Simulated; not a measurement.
# Rh4As4, PBE: a self-consistent calculation at fixed positions

Program: an electronic-structure code (development build), plane waves with its own PAW datasets. The cell matches entry 9017395 of the Crystallography Open Database, at 0.983 times its volume per atom.

## Input

Lengths are in Å, energies in eV and positions fractional. Keys for the starting density, mixing and convergence are left out.

```yaml
crystal:
  lattice:
    - [5.587518, 0.0, 0.0]
    - [0.0, 3.559308, 0.0]
    - [0.0, 0.0, 5.965321]
  atoms:
    - { symbol: Rh, position: [0.05, 0.25, 0.21] }
    - { symbol: Rh, position: [0.45, 0.75, 0.71] }
    - { symbol: Rh, position: [0.55, 0.25, 0.29] }
    - { symbol: Rh, position: [0.95, 0.75, 0.79] }
    - { symbol: As, position: [0.21, 0.25, 0.58] }
    - { symbol: As, position: [0.29, 0.75, 0.08] }
    - { symbol: As, position: [0.71, 0.25, 0.92] }
    - { symbol: As, position: [0.79, 0.75, 0.42] }
kpoints:
  mp_grid: { grid: [3, 5, 3], shift: [0.5, 0.0, 0.5] }
magnetization:
  spin_polarized: false
scf:
  occupations: { method: gaussian, width: 0.0492 }
  lower_state_search: "off"
hamiltonian:
  pseudopotentials: { kind: paw }
  xc: pbe
basis:
  ecutwfc: 420
```

## Result

- Free energy: -45038.4362 eV per cell, -5629.8045 eV per atom (its zero depends on the PAW datasets)
- Energy extrapolated to zero smearing: -45038.4308 eV per cell
- Valence electrons: 128
- k-points at the start of the run: 12
- Spin: not polarised

Electrons near each atom are the smooth valence density's integral over a sphere (radii in Å: Rh 1.40, As 1.40). The spheres may overlap, only waves up to 11 Å⁻¹ are summed, and the values aren't ionic charges.

| Atom | Electrons |
|---|---|
| Rh 1 | 16.68 |
| Rh 2 | 16.68 |
| Rh 3 | 16.68 |
| Rh 4 | 16.68 |
| As 5 | 14.55 |
| As 6 | 14.55 |
| As 7 | 14.55 |
| As 8 | 14.55 |

Long-wave Fourier components of the smooth valence density, as its integral over the cell times exp(-iG·r), in electrons:

| h k l | d, Å | Re | Im |
|---|---|---|---|
| 1 0 1 | 4.078 | 2.07 | 0.00 |
| 1 0 -1 | 4.078 | 2.07 | 0.00 |
| 0 1 1 | 3.057 | -22.6 | 0.00 |
| 0 1 -1 | 3.057 | 22.6 | 0.00 |
| 0 0 2 | 2.983 | -16.0 | 0.00 |
| 2 0 0 | 2.794 | -0.87 | 0.00 |
| 1 1 1 | 2.682 | 28.4 | 0.00 |
| 1 1 -1 | 2.682 | 28.4 | 0.00 |
| 1 -1 1 | 2.682 | -28.4 | 0.00 |
| 1 -1 -1 | 2.682 | -28.4 | 0.00 |
| 1 0 2 | 2.631 | -35.5 | 0.00 |
| 1 0 -2 | 2.631 | 35.5 | 0.00 |
| 2 0 1 | 2.530 | -12.8 | 0.00 |
| 2 0 -1 | 2.530 | 12.8 | 0.00 |

This state isn't known to be the ground state.
